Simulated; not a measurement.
# PRb, a composed functional: a self-consistent calculation at fixed positions

Program: an electronic-structure code (development build), plane waves with its own PAW datasets. The cell is a known structure type with other elements put in, then strained and with its atoms displaced. It was generated, and needn't be a real material.

## Input

Lengths are in Å, energies in eV and positions fractional. Keys for the starting density, mixing and convergence are left out.

```yaml
crystal:
  lattice:
    - [3.944153, 0.019107, 0.006599]
    - [0.019107, 3.910323, 0.02061]
    - [0.006599, 0.02061, 3.944191]
  atoms:
    - { symbol: P, position: [0.480344, 0.563419, 0.500655] }
    - { symbol: Rb, position: [0.991216, 0.014652, 0.012084] }
kpoints:
  mp_grid: { grid: [5, 5, 5], shift: [0.0, 0.5, 0.0] }
magnetization:
  spin_polarized: false
scf:
  occupations: { method: fermi_dirac }
  lower_state_search: "off"
hamiltonian:
  pseudopotentials: { kind: paw }
  xc: { exchange: r2scan, correlation: pbe }
basis:
  ecutwfc: 500
```

## Result

- Free energy: -4035.7650 eV per cell, -2017.8825 eV per atom (its zero depends on the PAW datasets)
- Energy extrapolated to zero smearing: -4035.7273 eV per cell
- Valence electrons: 14
- k-points at the start of the run: 63
- Spin: not polarised

Electrons near each atom are the smooth valence density's integral over a sphere (radii in Å: P 1.39, Rb 1.40). The spheres may overlap, only waves up to 11 Å⁻¹ are summed, and the values aren't ionic charges.

| Atom | Electrons |
|---|---|
| P 1 | 3.99 |
| Rb 2 | 7.52 |

Long-wave Fourier components of the smooth valence density, as its integral over the cell times exp(-iG·r), in electrons:

| h k l | d, Å | Re | Im |
|---|---|---|---|
| 0 0 1 | 3.944 | 2.75 | -0.41 |
| 1 0 0 | 3.944 | 2.78 | -0.03 |
| 0 1 0 | 3.910 | 2.90 | 0.57 |
| 1 0 1 | 2.793 | 5.13 | 0.09 |
| 0 1 1 | 2.791 | 5.00 | -1.19 |
| 1 1 0 | 2.790 | 5.11 | -0.53 |
| 1 0 -1 | 2.784 | 5.06 | 0.66 |
| 1 -1 0 | 2.763 | 4.85 | 1.24 |
| 0 1 -1 | 2.762 | 4.96 | -0.59 |
| 1 1 1 | 2.288 | 2.06 | -0.13 |
| 1 -1 -1 | 2.269 | 2.05 | 0.28 |
| 1 1 -1 | 2.267 | 2.05 | 0.27 |
| 1 -1 1 | 2.258 | 2.09 | -0.11 |
| 0 0 2 | 1.972 | 1.97 | -0.26 |

This state isn't known to be the ground state.
